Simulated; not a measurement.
# Ho4Zn12, revPBE: a self-consistent calculation at fixed positions

Program: an electronic-structure code (development build), plane waves with its own PAW datasets. The cell is strained, with displaced atoms. It was generated, and needn't be a real material.

## Input

Lengths are in Å, energies in eV and positions fractional. Keys for the starting density, mixing and convergence are left out.

```yaml
crystal:
  lattice:
    - [6.505342, -0.008734, 0.073416]
    - [-0.005693, 4.269352, 0.151556]
    - [0.110711, 0.350603, 10.308949]
  atoms:
    - { symbol: Ho, position: [0.273812, 0.239754, 0.317303] }
    - { symbol: Ho, position: [0.212673, 0.68821, 0.841873] }
    - { symbol: Ho, position: [0.763374, 0.257491, 0.153051] }
    - { symbol: Ho, position: [0.698029, 0.827363, 0.644342] }
    - { symbol: Zn, position: [0.904602, 0.195672, 0.867171] }
    - { symbol: Zn, position: [0.567172, 0.820168, 0.381267] }
    - { symbol: Zn, position: [0.468006, 0.294166, 0.619692] }
    - { symbol: Zn, position: [0.115023, 0.776094, 0.146505] }
    - { symbol: Zn, position: [0.249309, 0.230945, 0.024358] }
    - { symbol: Zn, position: [0.310432, 0.755143, 0.536579] }
    - { symbol: Zn, position: [0.679228, 0.299334, 0.458391] }
    - { symbol: Zn, position: [0.771312, 0.747994, 0.952935] }
    - { symbol: Zn, position: [0.511593, 0.214593, 0.896385] }
    - { symbol: Zn, position: [0.933301, 0.78876, 0.411434] }
    - { symbol: Zn, position: [0.035856, 0.226173, 0.614388] }
    - { symbol: Zn, position: [0.450082, 0.749463, 0.094491] }
kpoints:
  mp_grid: { grid: [3, 4, 2], shift: [0.0, 0.0, 0.0] }
magnetization:
  spin_polarized: false
scf:
  occupations: { method: fermi_dirac }
  lower_state_search: "off"
hamiltonian:
  pseudopotentials: { kind: paw }
  xc: revpbe
basis:
  ecutwfc: 420
```

## Result

- Free energy: -85175.2662 eV per cell, -5323.4541 eV per atom (its zero depends on the PAW datasets)
- Energy extrapolated to zero smearing: -85173.8899 eV per cell
- Valence electrons: 228
- k-points at the start of the run: 14
- Spin: not polarised

Electrons near each atom are the smooth valence density's integral over a sphere (radii in Å: Ho 1.40, Zn 1.40). The spheres may overlap, only waves up to 11 Å⁻¹ are summed, and the values aren't ionic charges.

| Atom | Electrons |
|---|---|
| Ho 1 | 19.01 |
| Ho 2 | 19.04 |
| Ho 3 | 18.97 |
| Ho 4 | 19.19 |
| Zn 5 | 11.51 |
| Zn 6 | 11.70 |
| Zn 7 | 11.78 |
| Zn 8 | 11.49 |
| Zn 9 | 11.76 |
| Zn 10 | 11.53 |
| Zn 11 | 11.79 |
| Zn 12 | 11.53 |
| Zn 13 | 11.55 |
| Zn 14 | 11.30 |
| Zn 15 | 11.15 |
| Zn 16 | 11.56 |

Long-wave Fourier components of the smooth valence density, as the integral over the cell of the density times exp(-iG·r), in electrons:

| h k l | d, Å | Re | Im |
|---|---|---|---|
| 0 0 1 | 10.288 | -0.02 | 0.60 |
| 1 0 0 | 6.504 | -14.3 | -0.04 |
| 1 0 1 | 5.553 | 5.80 | -7.09 |
| 1 0 -1 | 5.443 | 14.5 | -9.89 |
| 0 0 2 | 5.144 | 18.4 | -1.38 |
| 0 1 0 | 4.262 | 12.6 | -2.56 |
| 1 0 2 | 4.079 | 3.03 | 13.0 |
| 0 1 1 | 4.038 | -15.6 | -5.62 |
| 1 0 -2 | 3.992 | -22.4 | 2.78 |
| 0 1 -1 | 3.844 | 6.03 | -2.87 |
| 1 -1 0 | 3.571 | -1.59 | 8.42 |
| 1 1 0 | 3.558 | 4.05 | 11.9 |
| 1 1 1 | 3.438 | 2.34 | 2.06 |
| 0 0 3 | 3.429 | -4.50 | 11.5 |

This state isn't known to be the ground state. Spin polarisation was switched off, and a magnetic state may lie much lower.
